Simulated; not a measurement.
# RhGa, r2SCAN: a self-consistent calculation at fixed positions

Program: an electronic-structure code (development build), plane waves with its own PAW datasets. The cell is a known structure type with other elements put in, at an estimated volume. It was generated, and needn't be a real material.

## Input

Lengths are in Å, energies in eV and positions fractional. Keys for the starting density, mixing and convergence are left out.

```yaml
crystal:
  lattice:
    - [2.948137, 0.0, 0.0]
    - [0.0, 2.948137, 0.0]
    - [0.0, 0.0, 2.948137]
  atoms:
    - { symbol: Rh, position: [0.5, 0.5, 0.5] }
    - { symbol: Ga, position: [0.0, 0.0, 0.0] }
kpoints:
  mp_grid: { grid: [6, 6, 6], shift: [0.5, 0.5, 0.5] }
magnetization:
  spin_polarized: false
scf:
  occupations: { method: fermi_dirac }
  lower_state_search: "off"
hamiltonian:
  pseudopotentials: { kind: paw }
  xc: r2scan
basis:
  ecutwfc: 500
```

## Result

- Free energy: -10206.9390 eV per cell, -5103.4695 eV per atom (its zero depends on the PAW datasets)
- Energy extrapolated to zero smearing: -10206.9279 eV per cell
- Valence electrons: 30
- k-points at the start of the run: 10
- Spin: not polarised

Electrons near each atom are the smooth valence density's integral over a sphere (radii in Å: Rh 1.40, Ga 1.40). The spheres may overlap, only waves up to 11 Å⁻¹ are summed, and the values aren't ionic charges.

| Atom | Electrons |
|---|---|
| Rh 1 | 16.81 |
| Ga 2 | 12.59 |

Long-wave Fourier components of the smooth valence density, as its integral over the cell times exp(-iG·r), in electrons:

| h k l | d, Å | Re | Im |
|---|---|---|---|
| 0 0 1 | 2.948 | -1.61 | 0.00 |
| 0 1 0 | 2.948 | -1.61 | 0.00 |
| 1 0 0 | 2.948 | -1.61 | 0.00 |
| 0 1 1 | 2.085 | 14.2 | 0.00 |
| 0 1 -1 | 2.085 | 14.2 | 0.00 |
| 1 0 1 | 2.085 | 14.2 | 0.00 |
| 1 0 -1 | 2.085 | 14.2 | 0.00 |
| 1 1 0 | 2.085 | 14.2 | 0.00 |
| 1 -1 0 | 2.085 | 14.2 | 0.00 |
| 1 1 1 | 1.702 | 1.05 | 0.00 |
| 1 1 -1 | 1.702 | 1.05 | 0.00 |
| 1 -1 1 | 1.702 | 1.05 | 0.00 |
| 1 -1 -1 | 1.702 | 1.05 | 0.00 |
| 0 0 2 | 1.474 | 8.89 | 0.00 |

This state isn't known to be the ground state.
